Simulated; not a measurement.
# S8Rb2Nd4Rh2, PBE: a self-consistent calculation at fixed positions

Program: an electronic-structure code (development build), plane waves with its own PAW datasets. The cell is a crystal's, with a point defect. It was generated, and needn't be a real material.

## Input

Lengths are in Å, energies in eV and positions fractional. Keys for the starting density, mixing and convergence are left out.

```yaml
crystal:
  lattice:
    - [4.104516, 0.095101, -0.034616]
    - [1.889479, -6.863486, -0.150405]
    - [0.118584, -0.266384, -13.8497]
  atoms:
    - { symbol: S, position: [0.963117, 0.004445, 0.001242] }
    - { symbol: S, position: [0.968655, 0.076266, 0.514194] }
    - { symbol: Rb, position: [0.205374, 0.834053, 0.768192] }
    - { symbol: Rb, position: [0.863711, 0.16337, 0.268542] }
    - { symbol: Nd, position: [0.414236, 0.278023, 0.955119] }
    - { symbol: Nd, position: [0.596413, 0.690782, 0.420464] }
    - { symbol: Nd, position: [0.604819, 0.711819, 0.055875] }
    - { symbol: Nd, position: [0.349699, 0.255476, 0.563295] }
    - { symbol: S, position: [0.25181, 0.486681, 0.371777] }
    - { symbol: S, position: [0.777313, 0.531178, 0.894067] }
    - { symbol: S, position: [0.798652, 0.481962, 0.616953] }
    - { symbol: S, position: [0.293115, 0.462998, 0.123888] }
    - { symbol: S, position: [0.415393, 0.136953, 0.796011] }
    - { symbol: Rh, position: [0.544381, 0.84967, 0.243293] }
    - { symbol: Rh, position: [0.822467, 0.331733, 0.744836] }
    - { symbol: S, position: [0.203771, 0.661055, 0.235545] }
kpoints:
  mp_grid: { grid: [5, 3, 2], shift: [0.5, 0.0, 0.0] }
magnetization:
  spin_polarized: false
scf:
  occupations: { method: fermi_dirac }
  lower_state_search: "off"
hamiltonian:
  pseudopotentials: { kind: paw }
  xc: pbe
basis:
  ecutwfc: 420
```

## Result

- Free energy: -55889.7049 eV per cell, -3493.1066 eV per atom (its zero depends on the PAW datasets)
- Energy extrapolated to zero smearing: -55888.5443 eV per cell
- Valence electrons: 156
- k-points at the start of the run: 16
- Spin: not polarised

Electrons near each atom are the smooth valence density's integral over a sphere (radii in Å: S 1.32, Rb 1.40, Nd 1.40, Rh 1.40). The spheres may overlap, only waves up to 11 Å⁻¹ are summed, and the values aren't ionic charges.

| Atom | Electrons |
|---|---|
| S 1 | 5.33 |
| S 2 | 5.47 |
| Rb 3 | 7.56 |
| Rb 4 | 7.51 |
| Nd 5 | 11.70 |
| Nd 6 | 11.74 |
| Nd 7 | 11.65 |
| Nd 8 | 11.77 |
| S 9 | 5.63 |
| S 10 | 5.43 |
| S 11 | 5.81 |
| S 12 | 5.59 |
| S 13 | 5.50 |
| Rh 14 | 16.50 |
| Rh 15 | 16.49 |
| S 16 | 5.78 |

Long-wave Fourier components of the smooth valence density, as its integral over the cell times exp(-iG·r), in electrons:

| h k l | d, Å | Re | Im |
|---|---|---|---|
| 0 0 1 | 13.840 | 4.07 | -2.54 |
| 0 0 2 | 6.920 | -9.32 | 2.13 |
| 0 1 0 | 6.902 | -10.4 | -5.21 |
| 0 1 1 | 6.275 | 37.6 | -2.16 |
| 0 1 -1 | 6.082 | -34.7 | 12.9 |
| 0 1 2 | 4.985 | -9.82 | -4.83 |
| 0 1 -2 | 4.794 | -3.31 | -5.30 |
| 0 0 3 | 4.613 | 3.39 | 1.95 |
| 1 0 0 | 3.982 | -22.2 | 8.88 |
| 0 1 3 | 3.907 | 6.53 | 11.7 |
| 1 1 0 | 3.881 | -3.24 | -19.8 |
| 1 0 1 | 3.834 | -7.53 | 16.7 |
| 1 0 -1 | 3.821 | -3.38 | -14.4 |
| 0 1 -3 | 3.768 | -15.9 | -14.8 |

This state isn't known to be the ground state.
